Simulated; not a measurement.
# Ti2O4, PBE +U with spin-orbit coupling: a self-consistent calculation at fixed positions

Program: an electronic-structure code (development build), plane waves with its own PAW datasets. The cell is strained, with displaced atoms. It was generated, and needn't be a real material.

## Input

Lengths are in Å, energies in eV and positions fractional. Keys for the starting density, mixing and convergence are left out.

```yaml
crystal:
  lattice:
    - [-1.8564026, 1.84334652, 4.68472793]
    - [1.86704331, -1.92770901, 4.72248945]
    - [1.9043848, 1.97569122, -4.71826002]
  atoms:
    - { symbol: Ti, position: [0.00060317, 0.00032598, 0.00158089], spin: 1, spin_axis: [0.3489, 0.36197, -0.86443] }
    - { symbol: Ti, position: [0.74679591, 0.24820065, 0.49770655], spin: 1, spin_axis: [0.3489, 0.36197, -0.86443] }
    - { symbol: O, position: [0.17860526, 0.17729216, 0.99818463] }
    - { symbol: O, position: [0.92563272, 0.42123707, 0.49724557] }
    - { symbol: O, position: [0.5718998, 0.06598855, 0.49760846] }
    - { symbol: O, position: [0.82733789, 0.82368886, 0.0057438] }
kpoints:
  mp_grid: { grid: [5, 5, 7], shift: [0.5, 0.0, 0.5] }
magnetization:
  noncollinear: true
  spin_orbit: true
scf:
  occupations: { method: fermi_dirac }
hamiltonian:
  pseudopotentials: { kind: paw_fr }
  xc: pbe
  hubbard:
    projectors: all-electron-ortho-atomic
    sites: [{ species: Ti, l: d, u_eff: 6.42 }]
basis:
  ecutwfc: 420
```

## Result

- Free energy: -7261.8399 eV per cell, -1210.3066 eV per atom (its zero depends on the PAW datasets)
- Energy extrapolated to zero smearing: -7261.8399 eV per cell
- Valence electrons: 48
- k-points at the start of the run: 175
- Spin: spinor wavefunctions, with every site's spin moment under 0.01 μB

Electrons near each atom are the smooth valence density's integral over a sphere (radii in Å: Ti 1.40, O 0.95). The spheres may overlap, only waves up to 11 Å⁻¹ are summed, and the values aren't ionic charges.

| Atom | Electrons |
|---|---|
| Ti 1 | 13.02 |
| Ti 2 | 13.09 |
| O 3 | 5.97 |
| O 4 | 6.00 |
| O 5 | 5.97 |
| O 6 | 5.99 |

Eigenvalues of the Hubbard occupation matrices (spin and orbital together):

- Ti 1 3d: 0.08 0.08 0.18 0.18 0.19 0.19 0.24 0.24 0.36 0.36
- Ti 2 3d: 0.09 0.09 0.18 0.18 0.19 0.19 0.24 0.24 0.36 0.36

Long-wave Fourier components of the smooth valence density, as its integral over the cell times exp(-iG·r), in electrons:

| h k l | d, Å | Re | Im |
|---|---|---|---|
| 1 1 -1 | 4.703 | -0.09 | 0.16 |
| 0 1 -1 | 3.559 | 12.1 | 12.4 |
| 1 0 0 | 3.516 | 12.2 | 12.2 |
| 0 1 0 | 3.503 | 12.6 | -12.3 |
| 1 0 -1 | 3.497 | 12.1 | -12.3 |
| 0 0 1 | 2.717 | 0.00 | -0.42 |
| 1 -1 0 | 2.649 | 0.00 | 0.06 |
| 1 2 -2 | 2.444 | -2.06 | 1.82 |
| 1 2 -1 | 2.414 | -1.36 | -1.63 |
| 2 1 -2 | 2.408 | -1.66 | -1.57 |
| 2 1 -1 | 2.402 | -1.81 | 1.95 |
| 1 1 -2 | 2.364 | 2.14 | 0.01 |
| 2 2 -2 | 2.352 | 7.62 | 0.15 |
| 1 1 0 | 2.342 | 2.41 | 0.03 |

This state isn't known to be the ground state.
